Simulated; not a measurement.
# Cr2F11Ba2Rb, r2SCAN: a self-consistent calculation at fixed positions

Program: an electronic-structure code (development build), plane waves with its own PAW datasets. The cell is a known structure type with other elements put in, at an estimated volume. It was generated, and needn't be a real material.

## Input

Lengths are in Å, energies in eV and positions fractional. Keys for the starting density, mixing and convergence are left out.

```yaml
crystal:
  lattice:
    - [0.0, 6.116438, 0.0]
    - [6.116438, 0.0, 0.0]
    - [3.058219, 3.058219, -7.625322]
  atoms:
    - { symbol: Cr, position: [0.6258, 0.6258, 0.7484] }
    - { symbol: Cr, position: [0.3742, 0.3742, 0.2516] }
    - { symbol: F, position: [0.5865, 0.5865, 0.269] }
    - { symbol: F, position: [0.5865, 0.1445, 0.269] }
    - { symbol: F, position: [0.1445, 0.1445, 0.269] }
    - { symbol: F, position: [0.1445, 0.5865, 0.269] }
    - { symbol: F, position: [0.4135, 0.8555, 0.731] }
    - { symbol: F, position: [0.4135, 0.4135, 0.731] }
    - { symbol: F, position: [0.8555, 0.4135, 0.731] }
    - { symbol: F, position: [0.8555, 0.8555, 0.731] }
    - { symbol: F, position: [0.2485, 0.2485, 0.503] }
    - { symbol: F, position: [0.7515, 0.7515, 0.497] }
    - { symbol: F, position: [0.5, 0.5, 0.0] }
    - { symbol: Ba, position: [0.75, 0.25, 0.5] }
    - { symbol: Ba, position: [0.25, 0.75, 0.5] }
    - { symbol: Rb, position: [0.0, 0.0, 0.0] }
kpoints:
  mp_grid: { grid: [3, 3, 3], shift: [0.0, 0.0, 0.0] }
magnetization:
  spin_polarized: false
scf:
  occupations: { method: cold, width: 0.0104 }
  lower_state_search: "off"
hamiltonian:
  pseudopotentials: { kind: paw }
  xc: r2scan
basis:
  ecutwfc: 500
```

## Result

- Free energy: -30898.7512 eV per cell, -1931.1720 eV per atom (its zero depends on the PAW datasets)
- Energy extrapolated to zero smearing: -30898.7508 eV per cell
- Valence electrons: 134
- k-points at the start of the run: 6
- Spin: not polarised

Electrons near each atom are the smooth valence density's integral over a sphere (radii in Å: Cr 1.40, F 0.96, Ba 1.40, Rb 1.40). The spheres may overlap, only waves up to 11 Å⁻¹ are summed, and the values aren't ionic charges.

| Atom | Electrons |
|---|---|
| Cr 1 | 14.30 |
| Cr 2 | 14.30 |
| F 3 | 6.74 |
| F 4 | 6.74 |
| F 5 | 6.74 |
| F 6 | 6.74 |
| F 7 | 6.74 |
| F 8 | 6.74 |
| F 9 | 6.74 |
| F 10 | 6.74 |
| F 11 | 6.74 |
| F 12 | 6.74 |
| F 13 | 6.75 |
| Ba 14 | 7.30 |
| Ba 15 | 7.30 |
| Rb 16 | 7.43 |

Long-wave Fourier components of the smooth valence density, as its integral over the cell times exp(-iG·r), in electrons:

| h k l | d, Å | Re | Im |
|---|---|---|---|
| 0 0 1 | 7.625 | -22.1 | 0.00 |
| 0 1 0 | 5.677 | -22.9 | 0.00 |
| 0 1 1 | 5.677 | -22.9 | 0.00 |
| 1 0 0 | 5.677 | -22.9 | 0.00 |
| 1 0 1 | 5.677 | -22.9 | 0.00 |
| 1 1 1 | 4.325 | 37.4 | 0.00 |
| 1 -1 0 | 4.325 | 37.4 | 0.00 |
| 0 1 -1 | 3.909 | 21.5 | 0.00 |
| 1 0 -1 | 3.909 | 21.5 | 0.00 |
| 0 1 2 | 3.909 | 21.5 | 0.00 |
| 1 0 2 | 3.909 | 21.5 | 0.00 |
| 0 0 2 | 3.813 | -35.1 | 0.00 |
| 1 1 0 | 3.762 | 8.40 | 0.00 |
| 1 1 2 | 3.762 | 8.40 | 0.00 |

This state isn't known to be the ground state.
